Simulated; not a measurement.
# ErTmTl6, r2SCAN: a self-consistent calculation at fixed positions

Program: an electronic-structure code (development build), plane waves with its own PAW datasets. The cell is a crystal's, with a point defect. It was generated, and needn't be a real material.

## Input

Lengths are in Å, energies in eV and positions fractional. Keys for the starting density, mixing and convergence are left out.

```yaml
crystal:
  lattice:
    - [9.30945, 0.0217, -0.057176]
    - [0.01085, 4.668968, -0.013705]
    - [-0.028588, -0.013705, 4.659479]
  atoms:
    - { symbol: Er, position: [0.994903, 0.978303, 0.995968] }
    - { symbol: Tm, position: [0.504148, 0.006562, 0.98419] }
    - { symbol: Tl, position: [0.983644, 0.476235, 0.460185] }
    - { symbol: Tl, position: [0.507165, 0.473685, 0.472697] }
    - { symbol: Tl, position: [0.24694, 0.993469, 0.479166] }
    - { symbol: Tl, position: [0.767314, 0.978141, 0.499192] }
    - { symbol: Tl, position: [0.266936, 0.517222, 0.977081] }
    - { symbol: Tl, position: [0.755946, 0.462161, 0.000512] }
kpoints:
  mp_grid: { grid: [2, 4, 4], shift: [0.5, 0.5, 0.5] }
magnetization:
  spin_polarized: false
scf:
  occupations: { method: fermi_dirac, width: 0.121 }
  lower_state_search: standard
hamiltonian:
  pseudopotentials: { kind: paw }
  xc: r2scan
basis:
  ecutwfc: 500
```

## Result

- Free energy: -93772.1884 eV per cell, -11721.5235 eV per atom (its zero depends on the PAW datasets)
- Energy extrapolated to zero smearing: -93771.7071 eV per cell
- Valence electrons: 123
- k-points at the start of the run: 16
- Spin: not polarised

Electrons near each atom are the smooth valence density's integral over a sphere (radii in Å: Er 1.40, Tm 1.40, Tl 1.40). The spheres may overlap, only waves up to 11 Å⁻¹ are summed, and the values aren't ionic charges.

| Atom | Electrons |
|---|---|
| Er 1 | 20.01 |
| Tm 2 | 20.87 |
| Tl 3 | 11.40 |
| Tl 4 | 11.37 |
| Tl 5 | 11.33 |
| Tl 6 | 11.40 |
| Tl 7 | 11.36 |
| Tl 8 | 11.41 |

Long-wave Fourier components of the smooth valence density, as its integral over the cell times exp(-iG·r), in electrons:

| h k l | d, Å | Re | Im |
|---|---|---|---|
| 1 0 0 | 9.309 | -0.38 | 3.01 |
| 0 1 0 | 4.669 | 17.9 | -0.92 |
| 0 0 1 | 4.659 | 18.0 | -1.69 |
| 2 0 0 | 4.654 | 17.8 | 5.79 |
| 1 0 -1 | 4.187 | -3.09 | 2.12 |
| 1 1 0 | 4.181 | 2.95 | 2.98 |
| 1 -1 0 | 4.166 | -1.90 | -3.49 |
| 1 0 1 | 4.146 | -2.24 | -2.40 |
| 2 0 -1 | 3.313 | 17.0 | 1.30 |
| 0 1 -1 | 3.308 | 16.9 | -1.68 |
| 2 1 0 | 3.304 | 16.3 | -2.87 |
| 2 -1 0 | 3.289 | 16.9 | -0.21 |
| 0 1 1 | 3.288 | 15.8 | 4.45 |
| 2 0 1 | 3.273 | 17.1 | -1.01 |

This state isn't known to be the ground state.
